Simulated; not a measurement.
# TaCuN2, a composed functional: a self-consistent calculation at fixed positions

Program: an electronic-structure code (development build), plane waves with its own PAW datasets. The cell is strained, with displaced atoms. It was generated, and needn't be a real material.

## Input

Lengths are in Å, energies in eV and positions fractional. Keys for the starting density, mixing and convergence are left out.

```yaml
crystal:
  lattice:
    - [3.056219, -0.027791, -0.001517]
    - [-1.552177, 2.678081, -0.000191]
    - [0.013234, -1.778151, 5.712867]
  atoms:
    - { symbol: Ta, position: [0.536293, 0.032058, 0.513558], spin: 0.0 }
    - { symbol: Cu, position: [0.99926, 0.007408, 0.985054], spin: 1.0 }
    - { symbol: "N", position: [0.075144, 0.158955, 0.334107], spin: 0.0 }
    - { symbol: "N", position: [0.870553, 0.74985, 0.660377], spin: 0.0 }
kpoints:
  mp_grid: { grid: [4, 4, 2], shift: [0, 0, 0] }
magnetization:
  spin_polarized: true
scf:
  occupations: { method: fermi_dirac }
hamiltonian:
  pseudopotentials: { kind: paw }
  xc:
    exchange: pbe
    correlation: pbe
    exx: { coeff: 0.31, omega: 0.225 }
basis:
  ecutwfc: 420
```

## Result

The hybrid ran on the mesh above. Its free energy and density were then corrected to a 7×7×3 mesh, by adding the change that a PBE run showed between the two meshes.

- Free energy: -17326.0453 eV per cell, -4331.5113 eV per atom (its zero depends on the PAW datasets)
- Valence electrons: 42
- k-points at the start of the run: 20
- Spin: collinear, with every site's spin moment under 0.01 μB

Electrons near each atom are the smooth valence density's integral over a sphere (radii in Å: Ta 1.40, Cu 1.40, N 1.02). The spheres may overlap, only waves up to 11 Å⁻¹ are summed, and the values aren't ionic charges.

| Atom | Electrons |
|---|---|
| Ta 1 | 12.38 |
| Cu 2 | 18.78 |
| N 3 | 5.22 |
| N 4 | 5.43 |

Long-wave Fourier components of the smooth valence density, as its integral over the cell times exp(-iG·r), in electrons:

| h k l | d, Å | Re | Im |
|---|---|---|---|
| 0 0 1 | 5.712 | 2.30 | 2.39 |
| 0 0 2 | 2.856 | 17.0 | 1.53 |
| 1 -1 0 | 2.640 | 13.2 | 0.24 |
| 0 1 -1 | 2.632 | 12.2 | -0.12 |
| 1 0 0 | 2.599 | 13.2 | 2.18 |
| 1 -1 1 | 2.550 | 19.1 | 1.33 |
| 0 1 0 | 2.543 | 20.1 | -1.16 |
| 1 0 -1 | 2.515 | 18.9 | -1.88 |
| 1 -1 -1 | 2.268 | 12.1 | 0.33 |
| 0 1 -2 | 2.263 | 11.6 | -4.38 |
| 1 0 1 | 2.240 | 11.8 | -0.99 |
| 1 -1 2 | 2.107 | 3.59 | 3.95 |
| 0 1 1 | 2.103 | 3.91 | 0.28 |
| 1 0 -2 | 2.088 | 3.79 | -2.56 |

This state isn't known to be the ground state.
